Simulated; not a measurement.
# Co3B2Ce, PBE with spin-orbit coupling: a self-consistent calculation at fixed positions

Program: an electronic-structure code (development build), plane waves with its own PAW datasets. The cell is strained, with displaced atoms. It was generated, and needn't be a real material.

## Input

Lengths are in Å, energies in eV and positions fractional. Keys for the starting density, mixing and convergence are left out.

```yaml
crystal:
  lattice:
    - [5.06586183, -0.01206184, -0.01058739]
    - [-2.54337676, 4.42888055, 0.00587824]
    - [-0.00635537, 0.00040517, 3.05085271]
  atoms:
    - { symbol: Co, position: [0.49536019, 0.9811062, 0.48438246] }
    - { symbol: Co, position: [0.48792273, 0.50181619, 0.50014465] }
    - { symbol: Co, position: [0.01296114, 0.49609442, 0.50480027] }
    - { symbol: B, position: [0.34178866, 0.68197741, 0.9979305] }
    - { symbol: B, position: [0.66991575, 0.35176495, 0.99885614] }
    - { symbol: Ce, position: [0.01220696, 0.01862215, 0.01602382] }
kpoints:
  mp_grid: { grid: [4, 4, 6], shift: [0.5, 0.0, 0.5] }
magnetization:
  noncollinear: true
  spin_orbit: true
scf:
  occupations: { method: fermi_dirac }
hamiltonian:
  pseudopotentials: { kind: paw_fr }
  xc: pbe
basis:
  ecutwfc: 420
```

## Result

- Free energy: -22275.2195 eV per cell, -3712.5366 eV per atom (its zero depends on the PAW datasets)
- Energy extrapolated to zero smearing: -22275.1409 eV per cell
- Valence electrons: 69
- k-points at the start of the run: 48
- Spin: spinor wavefunctions, with every site's spin moment under 0.01 μB

Electrons near each atom are the smooth valence density's integral over a sphere (radii in Å: Co 1.39, B 1.15, Ce 1.40). The spheres may overlap, only waves up to 11 Å⁻¹ are summed, and the values aren't ionic charges.

| Atom | Electrons |
|---|---|
| Co 1 | 17.29 |
| Co 2 | 17.32 |
| Co 3 | 17.27 |
| B 4 | 3.05 |
| B 5 | 2.84 |
| Ce 6 | 9.51 |

Long-wave Fourier components of the smooth valence density, as its integral over the cell times exp(-iG·r), in electrons:

| h k l | d, Å | Re | Im |
|---|---|---|---|
| 0 1 0 | 4.423 | -9.44 | 0.90 |
| 1 -1 0 | 4.405 | -9.09 | 4.33 |
| 1 0 0 | 4.387 | -9.35 | -3.24 |
| 0 0 1 | 3.051 | -30.6 | -1.31 |
| 1 -2 0 | 2.554 | -6.18 | 0.67 |
| 1 1 0 | 2.543 | -6.29 | -1.25 |
| 2 -1 0 | 2.533 | -6.01 | -0.46 |
| 1 -1 -1 | 2.513 | 13.4 | -3.60 |
| 0 1 1 | 2.512 | 13.7 | -3.24 |
| 0 1 -1 | 2.511 | 13.5 | 0.36 |
| 1 0 -1 | 2.509 | 13.4 | 0.78 |
| 1 -1 1 | 2.504 | 13.5 | -2.68 |
| 1 0 1 | 2.501 | 13.3 | 3.04 |
| 0 2 0 | 2.211 | 32.2 | 2.37 |

This state isn't known to be the ground state. An open f shell has many self-consistent states, and a run often ends in a higher one.
